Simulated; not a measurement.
# Rb2O10Li2C2, BLYP: a self-consistent calculation at fixed positions

Program: an electronic-structure code (development build), plane waves with its own PAW datasets. The cell is a known structure type with other elements put in, then strained and with its atoms displaced. It was generated, and needn't be a real material.

## Input

Lengths are in Å, energies in eV and positions fractional. Keys for the starting density, mixing and convergence are left out.

```yaml
crystal:
  lattice:
    - [2.50013, 4.339695, 0.005435]
    - [-2.508624, 4.344599, 0.004798]
    - [0.0013, 0.01207, 10.242195]
  atoms:
    - { symbol: Rb, position: [0.992703, 0.009921, 0.004904] }
    - { symbol: Rb, position: [0.002891, 0.045436, 0.517048] }
    - { symbol: O, position: [0.342628, 0.334368, 0.419289] }
    - { symbol: O, position: [0.671924, 0.650455, 0.929237] }
    - { symbol: O, position: [0.308732, 0.352916, 0.06234] }
    - { symbol: O, position: [0.640753, 0.672864, 0.574576] }
    - { symbol: Li, position: [0.353549, 0.302851, 0.25159] }
    - { symbol: Li, position: [0.68059, 0.658822, 0.762676] }
    - { symbol: O, position: [0.856996, 0.773285, 0.241699] }
    - { symbol: O, position: [0.212817, 0.626375, 0.747057] }
    - { symbol: O, position: [0.389396, 0.805461, 0.242101] }
    - { symbol: O, position: [0.185714, 0.167566, 0.754673] }
    - { symbol: O, position: [0.825081, 0.363753, 0.230811] }
    - { symbol: O, position: [0.624668, 0.160002, 0.740918] }
    - { symbol: C, position: [0.660815, 0.675081, 0.24208] }
    - { symbol: C, position: [0.322468, 0.362969, 0.766738] }
kpoints:
  mp_grid: { grid: [4, 4, 2], shift: [0.0, 0.0, 0.5] }
magnetization:
  spin_polarized: false
scf:
  occupations: { method: fermi_dirac }
  lower_state_search: "off"
hamiltonian:
  pseudopotentials: { kind: paw }
  xc: blyp
basis:
  ecutwfc: 420
```

## Result

- Free energy: -13149.4556 eV per cell, -821.8410 eV per atom (its zero depends on the PAW datasets)
- Energy extrapolated to zero smearing: -13148.9976 eV per cell
- Valence electrons: 92
- k-points at the start of the run: 16
- Spin: not polarised

Electrons near each atom are the smooth valence density's integral over a sphere (radii in Å: Rb 1.40, O 0.95, Li 1.40, C 1.06). The spheres may overlap, only waves up to 11 Å⁻¹ are summed, and the values aren't ionic charges.

| Atom | Electrons |
|---|---|
| Rb 1 | 7.48 |
| Rb 2 | 7.48 |
| O 3 | 5.28 |
| O 4 | 5.29 |
| O 5 | 5.24 |
| O 6 | 5.25 |
| Li 7 | 3.62 |
| Li 8 | 3.71 |
| O 9 | 5.77 |
| O 10 | 6.05 |
| O 11 | 6.02 |
| O 12 | 5.57 |
| O 13 | 5.69 |
| O 14 | 5.68 |
| C 15 | 6.14 |
| C 16 | 5.71 |

Long-wave Fourier components of the smooth valence density, as its integral over the cell times exp(-iG·r), in electrons:

| h k l | d, Å | Re | Im |
|---|---|---|---|
| 0 0 1 | 10.242 | 2.19 | 0.73 |
| 0 0 2 | 5.121 | -16.4 | -3.32 |
| 0 1 0 | 4.343 | -3.58 | -0.76 |
| 1 1 0 | 4.342 | -1.57 | -2.72 |
| 1 0 0 | 4.335 | -2.24 | -1.16 |
| 1 1 1 | 4.001 | -4.66 | 2.07 |
| 0 1 1 | 3.999 | 2.66 | 3.20 |
| 0 1 -1 | 3.997 | -5.66 | -0.77 |
| 1 1 -1 | 3.994 | 3.10 | -1.11 |
| 1 0 1 | 3.994 | 6.28 | -0.69 |
| 1 0 -1 | 3.990 | -2.78 | 1.97 |
| 0 0 3 | 3.414 | -1.77 | 1.11 |
| 1 1 2 | 3.316 | 5.29 | -3.58 |
| 0 1 2 | 3.314 | 7.30 | -4.16 |

This state isn't known to be the ground state.
